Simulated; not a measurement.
# Sr4V2Br2O4, r2SCAN: a self-consistent calculation at fixed positions

Program: an electronic-structure code (development build), plane waves with its own PAW datasets. The cell is a known structure type with other elements put in, at an estimated volume. It was generated, and needn't be a real material.

## Input

Lengths are in Å, energies in eV and positions fractional. Keys for the starting density, mixing and convergence are left out.

```yaml
crystal:
  lattice:
    - [2.01792498, 3.49514539, 0.0]
    - [-2.01792498, 3.49514539, 0.0]
    - [-4.03584996, 2.33009091, 19.06560119]
  atoms:
    - { symbol: Sr, position: [0.7467, 0.5066, 0.12005] }
    - { symbol: Sr, position: [0.7467, 0.5066, 0.62005] }
    - { symbol: Sr, position: [0.2533, 0.4934, 0.37995] }
    - { symbol: Sr, position: [0.2533, 0.4934, 0.87995] }
    - { symbol: V, position: [0.5, 0.0, 0.25] }
    - { symbol: V, position: [0.5, 0.0, 0.75] }
    - { symbol: Br, position: [0.0, 0.0, 0.0] }
    - { symbol: Br, position: [0.0, 0.0, 0.5] }
    - { symbol: O, position: [0.436, 0.128, 0.154] }
    - { symbol: O, position: [0.436, 0.128, 0.654] }
    - { symbol: O, position: [0.564, 0.872, 0.346] }
    - { symbol: O, position: [0.564, 0.872, 0.846] }
kpoints:
  mp_grid: { grid: [5, 5, 1], shift: [0.0, 0.5, 0.0] }
magnetization:
  spin_polarized: true
scf:
  occupations: { method: fermi_dirac }
hamiltonian:
  pseudopotentials: { kind: paw }
  xc: r2scan
basis:
  ecutwfc: 500
```

## Result

- Free energy: -27932.0770 eV per cell, -2327.6731 eV per atom (its zero depends on the PAW datasets)
- Energy extrapolated to zero smearing: -27932.0516 eV per cell
- Valence electrons: 104
- k-points at the start of the run: 9
- Spin: collinear
- Total spin moment of the cell: about 4.1 μB

Electrons near each atom are the smooth valence density's integral over a sphere (radii in Å: Sr 1.40, V 1.40, Br 1.40, O 0.95). The spheres may overlap, only waves up to 11 Å⁻¹ are summed, and the values aren't ionic charges. The spin moments are the program's own, from other spheres that don't overlap.

| Atom | Electrons | Spin moment, μB |
|---|---|---|
| Sr 1 | 8.10 | 0.00 |
| Sr 2 | 8.10 | 0.00 |
| Sr 3 | 8.10 | 0.00 |
| Sr 4 | 8.10 | 0.00 |
| V 5 | 12.60 | 1.41 |
| V 6 | 12.60 | 1.41 |
| Br 7 | 6.16 | 0.00 |
| Br 8 | 6.16 | 0.00 |
| O 9 | 5.76 | -0.05 |
| O 10 | 5.76 | -0.05 |
| O 11 | 5.76 | -0.05 |
| O 12 | 5.76 | -0.05 |

Long-wave Fourier components of the smooth valence density, as its integral over the cell times exp(-iG·r), in electrons:

| h k l | d, Å | Re | Im |
|---|---|---|---|
| 0 0 2 | 9.533 | -18.1 | 0.00 |
| 0 0 4 | 4.766 | -12.5 | 0.00 |
| 0 1 2 | 3.469 | -29.5 | 0.00 |
| 1 0 0 | 3.469 | -29.5 | 0.00 |
| 1 1 0 | 3.469 | -29.5 | 0.00 |
| 0 1 0 | 3.395 | 17.2 | 0.00 |
| 1 1 2 | 3.395 | 17.2 | 0.00 |
| 1 0 -2 | 3.395 | 17.2 | 0.00 |
| 0 0 6 | 3.178 | 1.95 | 0.00 |
| 0 1 4 | 3.140 | 42.0 | 0.00 |
| 1 0 2 | 3.140 | 42.0 | 0.00 |
| 1 1 -2 | 3.140 | 42.0 | 0.00 |
| 1 1 4 | 2.982 | -4.62 | 0.00 |
| 0 1 -2 | 2.982 | -4.63 | 0.00 |

This state isn't known to be the ground state.
